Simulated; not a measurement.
# Ge3Mn3Tm3, PBE +U: a self-consistent calculation at fixed positions

Program: an electronic-structure code (development build), plane waves with its own PAW datasets. The cell is strained, with displaced atoms. It was generated, and needn't be a real material.

## Input

Lengths are in Å, energies in eV and positions fractional. Keys for the starting density, mixing and convergence are left out.

```yaml
crystal:
  lattice:
    - [3.431289, 5.947476, 0.001115]
    - [-3.432524, 5.948189, 0.001941]
    - [-0.000492, 0.001053, 4.098428]
  atoms:
    - { symbol: Ge, position: [0.327117, 0.341646, 0.986511] }
    - { symbol: Ge, position: [0.676696, 0.659566, 0.990533] }
    - { symbol: Mn, position: [0.240575, 0.741144, 0.979519], spin: 4.5 }
    - { symbol: Mn, position: [0.7835, 0.981158, 0.982503], spin: -4.5 }
    - { symbol: Mn, position: [0.989255, 0.242069, 0.018609], spin: 4.5 }
    - { symbol: Ge, position: [0.985615, 0.995293, 0.525212] }
    - { symbol: Tm, position: [0.589015, 0.41063, 0.479785], spin: 2.0 }
    - { symbol: Tm, position: [0.422558, 0.985646, 0.510876], spin: -2.0 }
    - { symbol: Tm, position: [0.999914, 0.578455, 0.490777], spin: -2.0 }
kpoints:
  mp_grid: { grid: [3, 3, 5], shift: [0.0, 0.0, 0.5] }
magnetization:
  spin_polarized: true
scf:
  occupations: { method: cold, width: 0.075 }
hamiltonian:
  pseudopotentials: { kind: paw }
  xc: pbe
  hubbard:
    sites:
      - { species: Mn, l: d, u_eff: 3.54 }
      - { species: Tm, l: f, u_eff: 5.3 }
    projectors: all-electron-ortho-atomic
basis:
  ecutwfc: 420
```

## Result

- Free energy: -63312.3050 eV per cell, -7034.7006 eV per atom (its zero depends on the PAW datasets)
- Energy extrapolated to zero smearing: -63312.3050 eV per cell
- Valence electrons: 156
- k-points at the start of the run: 23
- Spin: collinear
- Total spin moment of the cell: about 3.9 μB

Electrons near each atom are the smooth valence density's integral over a sphere (radii in Å: Ge 1.40, Mn 1.40, Tm 1.40). The spheres may overlap, only waves up to 11 Å⁻¹ are summed, and the values aren't ionic charges. The spin moments are the program's own, from other spheres that don't overlap.

| Atom | Electrons | Spin moment, μB |
|---|---|---|
| Ge 1 | 13.18 | -0.01 |
| Ge 2 | 13.22 | -0.01 |
| Mn 3 | 14.24 | 4.10 |
| Mn 4 | 14.31 | -3.90 |
| Mn 5 | 14.20 | 4.19 |
| Ge 6 | 13.34 | 0.00 |
| Tm 7 | 21.07 | 1.10 |
| Tm 8 | 21.02 | -1.02 |
| Tm 9 | 21.10 | -1.03 |

Long-wave Fourier components of the smooth valence density, as its integral over the cell times exp(-iG·r), in electrons:

| h k l | d, Å | Re | Im |
|---|---|---|---|
| 1 1 0 | 5.948 | 1.16 | 1.88 |
| 0 1 0 | 5.946 | -2.89 | 2.64 |
| 1 0 0 | 5.945 | 3.00 | 3.24 |
| 0 0 1 | 4.098 | -7.70 | 2.77 |
| 1 2 0 | 3.434 | -0.11 | -12.5 |
| 2 1 0 | 3.433 | 3.47 | 15.1 |
| 1 -1 0 | 3.432 | 0.39 | -7.98 |
| 1 1 1 | 3.376 | 2.80 | 1.42 |
| 0 1 1 | 3.375 | -1.85 | 6.20 |
| 1 0 1 | 3.374 | 8.50 | -1.43 |
| 1 0 -1 | 3.374 | 4.37 | -1.09 |
| 1 1 -1 | 3.374 | 6.78 | 1.40 |
| 0 1 -1 | 3.374 | 5.07 | -5.28 |
| 2 2 0 | 2.974 | 20.6 | 5.84 |

This state isn't known to be the ground state. An open f shell has many self-consistent states, and a run often ends in a higher one.
